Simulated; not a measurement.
# PdLa2In8, LDA: a self-consistent calculation at fixed positions

Program: an electronic-structure code (development build), plane waves with its own PAW datasets. The cell is a known structure type with other elements put in, at an estimated volume. It was generated, and needn't be a real material.

## Input

Lengths are in Å, energies in eV and positions fractional. Keys for the starting density, mixing and convergence are left out.

```yaml
crystal:
  lattice:
    - [4.725555, 0.0, 0.0]
    - [0.0, 4.725555, 0.0]
    - [0.0, 0.0, 12.36316]
  atoms:
    - { symbol: Pd, position: [0.0, 0.0, 0.5] }
    - { symbol: La, position: [0.0, 0.0, 0.80526] }
    - { symbol: La, position: [0.0, 0.0, 0.19474] }
    - { symbol: In, position: [0.5, 0.0, 0.0] }
    - { symbol: In, position: [0.0, 0.5, 0.0] }
    - { symbol: In, position: [0.0, 0.5, 0.61836] }
    - { symbol: In, position: [0.5, 0.0, 0.61836] }
    - { symbol: In, position: [0.0, 0.5, 0.38164] }
    - { symbol: In, position: [0.5, 0.0, 0.38164] }
    - { symbol: In, position: [0.5, 0.5, 0.80366] }
    - { symbol: In, position: [0.5, 0.5, 0.19634] }
kpoints:
  mp_grid: { grid: [4, 4, 2], shift: [0.0, 0.0, 0.5] }
magnetization:
  spin_polarized: false
scf:
  occupations: { method: fermi_dirac, width: 0.0595 }
  lower_state_search: "off"
hamiltonian:
  pseudopotentials: { kind: paw }
  xc: lda
basis:
  ecutwfc: 420
```

## Result

- Free energy: -62659.8785 eV per cell, -5696.3526 eV per atom (its zero depends on the PAW datasets)
- Energy extrapolated to zero smearing: -62659.8467 eV per cell
- Valence electrons: 144
- k-points at the start of the run: 6
- Spin: not polarised

Electrons near each atom are the smooth valence density's integral over a sphere (radii in Å: Pd 1.40, La 1.40, In 1.40). The spheres may overlap, only waves up to 11 Å⁻¹ are summed, and the values aren't ionic charges.

| Atom | Electrons |
|---|---|
| Pd 1 | 17.39 |
| La 2 | 8.27 |
| La 3 | 8.27 |
| In 4 | 11.47 |
| In 5 | 11.47 |
| In 6 | 11.53 |
| In 7 | 11.53 |
| In 8 | 11.53 |
| In 9 | 11.53 |
| In 10 | 11.49 |
| In 11 | 11.49 |

Long-wave Fourier components of the smooth valence density, as its integral over the cell times exp(-iG·r), in electrons:

| h k l | d, Å | Re | Im |
|---|---|---|---|
| 0 0 1 | 12.363 | -14.0 | 0.00 |
| 0 0 2 | 6.182 | 11.8 | 0.00 |
| 0 1 0 | 4.726 | 8.74 | 0.00 |
| 1 0 0 | 4.726 | 8.74 | 0.00 |
| 0 1 1 | 4.414 | -16.7 | 0.00 |
| 0 1 -1 | 4.414 | -16.7 | 0.00 |
| 1 0 1 | 4.414 | -16.7 | 0.00 |
| 1 0 -1 | 4.414 | -16.7 | 0.00 |
| 0 0 3 | 4.121 | 1.31 | 0.00 |
| 0 1 2 | 3.754 | 19.1 | 0.00 |
| 0 1 -2 | 3.754 | 19.1 | 0.00 |
| 1 0 2 | 3.754 | 19.1 | 0.00 |
| 1 0 -2 | 3.754 | 19.1 | 0.00 |
| 1 1 0 | 3.341 | -11.1 | 0.00 |

This state isn't known to be the ground state.
